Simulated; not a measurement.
# Er2KNiO5, a composed functional: a self-consistent calculation at fixed positions

Program: an electronic-structure code (development build), plane waves with its own PAW datasets. The cell is a known structure type with other elements put in, at an estimated volume. It was generated, and needn't be a real material.

## Input

Lengths are in Å, energies in eV and positions fractional. Keys for the starting density, mixing and convergence are left out.

```yaml
crystal:
  lattice:
    - [0.0, 5.778701, 0.0]
    - [3.779511, 0.0, 0.0]
    - [1.889755, 2.889351, -5.686362]
  atoms:
    - { symbol: Er, position: [0.2027, 0.2027, 0.5946] }
    - { symbol: Er, position: [0.7973, 0.7973, 0.4054] }
    - { symbol: K, position: [0.5, 0.0, 0.0] }
    - { symbol: Ni, position: [0.0, 0.5, 0.0] }
    - { symbol: O, position: [0.3892, 0.6483, 0.7034] }
    - { symbol: O, position: [0.9074, 0.6483, 0.7034] }
    - { symbol: O, position: [0.6108, 0.3517, 0.2966] }
    - { symbol: O, position: [0.0926, 0.3517, 0.2966] }
    - { symbol: O, position: [0.0, 0.0, 0.0] }
kpoints:
  mp_grid: { grid: [4, 5, 3], shift: [0.5, 0.0, 0.0] }
magnetization:
  spin_polarized: false
scf:
  occupations: { method: cold, width: 0.1171 }
hamiltonian:
  pseudopotentials: { kind: paw }
  xc: { exchange: r2scan, correlation: pbe }
basis:
  ecutwfc: 500
```

## Result

- Free energy: -34427.6802 eV per cell, -3825.2978 eV per atom (its zero depends on the PAW datasets)
- Energy extrapolated to zero smearing: -34427.6702 eV per cell
- Valence electrons: 101
- k-points at the start of the run: 30 (the crystal's symmetry wasn't imposed)
- Spin: not polarised

Electrons near each atom are the smooth valence density's integral over a sphere (radii in Å: Er 1.40, K 1.40, Ni 1.38, O 0.95). The spheres may overlap, only waves up to 11 Å⁻¹ are summed, and the values aren't ionic charges.

| Atom | Electrons |
|---|---|
| Er 1 | 19.95 |
| Er 2 | 19.95 |
| K 3 | 7.84 |
| Ni 4 | 17.82 |
| O 5 | 5.65 |
| O 6 | 5.65 |
| O 7 | 5.65 |
| O 8 | 5.65 |
| O 9 | 5.77 |

Long-wave Fourier components of the smooth valence density, as its integral over the cell times exp(-iG·r), in electrons:

| h k l | d, Å | Re | Im |
|---|---|---|---|
| 0 0 1 | 5.686 | -8.63 | 0.00 |
| 1 0 1 | 5.152 | 26.0 | 0.00 |
| 1 0 0 | 5.152 | 26.0 | 0.00 |
| 0 1 0 | 3.587 | -6.25 | 0.00 |
| 0 1 1 | 3.587 | -6.25 | 0.00 |
| 1 0 2 | 3.170 | -11.2 | 0.01 |
| 1 0 -1 | 3.170 | -11.2 | 0.01 |
| 1 1 1 | 3.163 | 14.5 | -0.01 |
| 1 -1 0 | 3.163 | 14.5 | -0.01 |
| 2 0 1 | 2.889 | 33.0 | -0.02 |
| 0 0 2 | 2.843 | 18.1 | 0.00 |
| 1 -1 1 | 2.764 | -35.7 | 0.01 |
| 1 1 0 | 2.764 | -35.7 | 0.01 |
| 1 1 2 | 2.764 | -35.7 | 0.01 |

This state isn't known to be the ground state.
